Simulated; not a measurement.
# IrNi3, PBE: a self-consistent calculation at fixed positions

Program: an electronic-structure code (development build), plane waves with its own PAW datasets. The cell is a known structure type with other elements put in, then strained and with its atoms displaced. It was generated, and needn't be a real material.

## Input

Lengths are in Å, energies in eV and positions fractional. Keys for the starting density, mixing and convergence are left out.

```yaml
crystal:
  lattice:
    - [3.613185, -0.019185, -0.013378]
    - [-0.019185, 3.632608, -0.009689]
    - [-0.013378, -0.009689, 3.626492]
  atoms:
    - { symbol: Ir, position: [0.068255, 0.001344, 0.980664] }
    - { symbol: Ni, position: [0.975796, 0.570909, 0.543238] }
    - { symbol: Ni, position: [0.534124, 0.984016, 0.502407] }
    - { symbol: Ni, position: [0.405891, 0.515972, 0.003034] }
kpoints:
  mp_grid: { grid: [5, 5, 5], shift: [0.0, 0.0, 0.0] }
magnetization:
  spin_polarized: false
scf:
  occupations: { method: fermi_dirac }
  lower_state_search: "off"
hamiltonian:
  pseudopotentials: { kind: paw }
  xc: pbe
basis:
  ecutwfc: 420
```

## Result

- Free energy: -29452.3861 eV per cell, -7363.0965 eV per atom (its zero depends on the PAW datasets)
- Energy extrapolated to zero smearing: -29452.2666 eV per cell
- Valence electrons: 71
- k-points at the start of the run: 63
- Spin: not polarised

Electrons near each atom are the smooth valence density's integral over a sphere (radii in Å: Ir 1.40, Ni 1.38). The spheres may overlap, only waves up to 11 Å⁻¹ are summed, and the values aren't ionic charges.

| Atom | Electrons |
|---|---|
| Ir 1 | 16.47 |
| Ni 2 | 18.18 |
| Ni 3 | 18.03 |
| Ni 4 | 18.43 |

Long-wave Fourier components of the smooth valence density, as its integral over the cell times exp(-iG·r), in electrons:

| h k l | d, Å | Re | Im |
|---|---|---|---|
| 0 1 0 | 3.632 | -1.64 | 9.24 |
| 0 0 1 | 3.626 | -2.67 | 5.32 |
| 1 0 0 | 3.613 | -1.49 | -7.69 |
| 1 -1 0 | 2.575 | -5.00 | 1.39 |
| 0 1 -1 | 2.573 | -4.29 | -3.68 |
| 1 0 -1 | 2.569 | -2.28 | -19.2 |
| 0 1 1 | 2.559 | -7.18 | -6.85 |
| 1 0 1 | 2.550 | -2.81 | -10.6 |
| 1 1 0 | 2.548 | -5.84 | 7.42 |
| 1 -1 -1 | 2.101 | 30.8 | 8.98 |
| 1 -1 1 | 2.098 | 34.9 | 4.91 |
| 1 1 -1 | 2.094 | 36.2 | 0.74 |
| 1 1 1 | 2.076 | 35.1 | -4.14 |
| 0 2 0 | 1.816 | 29.5 | -7.54 |

This state isn't known to be the ground state.
